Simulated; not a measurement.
# YSi2Pt2, r2SCAN: a self-consistent calculation at fixed positions

Program: an electronic-structure code (development build), plane waves with its own PAW datasets. The cell matches entry 1538208 of the Crystallography Open Database, at 1.000 times its volume per atom.

## Input

Lengths are in Å, energies in eV and positions fractional. Keys for the starting density, mixing and convergence are left out.

```yaml
crystal:
  lattice:
    - [0.0, 4.160295, 0.0]
    - [4.160295, 0.0, 0.0]
    - [2.080147, 2.080147, -4.906379]
  atoms:
    - { symbol: "Y", position: [0.0, 0.0, 0.0] }
    - { symbol: Si, position: [0.375, 0.375, 0.25] }
    - { symbol: Si, position: [0.625, 0.625, 0.75] }
    - { symbol: Pt, position: [0.75, 0.25, 0.5] }
    - { symbol: Pt, position: [0.25, 0.75, 0.5] }
kpoints:
  mp_grid: { grid: [5, 5, 4], shift: [0.5, 0.5, 0.0] }
magnetization:
  spin_polarized: false
scf:
  occupations: { method: fermi_dirac }
  lower_state_search: "off"
hamiltonian:
  pseudopotentials: { kind: paw }
  xc: r2scan
basis:
  ecutwfc: 500
```

## Result

- Free energy: -30216.9033 eV per cell, -6043.3807 eV per atom (its zero depends on the PAW datasets)
- Energy extrapolated to zero smearing: -30216.8538 eV per cell
- Valence electrons: 55
- k-points at the start of the run: 33
- Spin: not polarised

Electrons near each atom are the smooth valence density's integral over a sphere (radii in Å: Y 1.40, Si 1.40, Pt 1.40). The spheres may overlap, only waves up to 11 Å⁻¹ are summed, and the values aren't ionic charges.

| Atom | Electrons |
|---|---|
| Y 1 | 8.80 |
| Si 2 | 3.91 |
| Si 3 | 3.91 |
| Pt 4 | 17.36 |
| Pt 5 | 17.36 |

Long-wave Fourier components of the smooth valence density, as the integral over the cell of the density times exp(-iG·r), in electrons:

| h k l | d, Å | Re | Im |
|---|---|---|---|
| 0 0 1 | 4.906 | -21.5 | 0.00 |
| 0 1 0 | 3.830 | 4.03 | 0.00 |
| 0 1 1 | 3.830 | 4.04 | 0.00 |
| 1 0 0 | 3.830 | 4.03 | 0.00 |
| 1 0 1 | 3.830 | 4.04 | 0.00 |
| 1 -1 0 | 2.942 | -14.4 | 0.00 |
| 1 1 1 | 2.942 | -14.4 | 0.00 |
| 1 0 -1 | 2.571 | 5.09 | 0.00 |
| 0 1 2 | 2.571 | 5.10 | 0.00 |
| 0 1 -1 | 2.571 | 5.09 | 0.00 |
| 1 0 2 | 2.571 | 5.10 | 0.00 |
| 1 1 0 | 2.523 | 22.2 | 0.00 |
| 1 1 2 | 2.523 | 22.2 | 0.00 |
| 1 -1 1 | 2.523 | 22.2 | 0.00 |

This state isn't known to be the ground state.
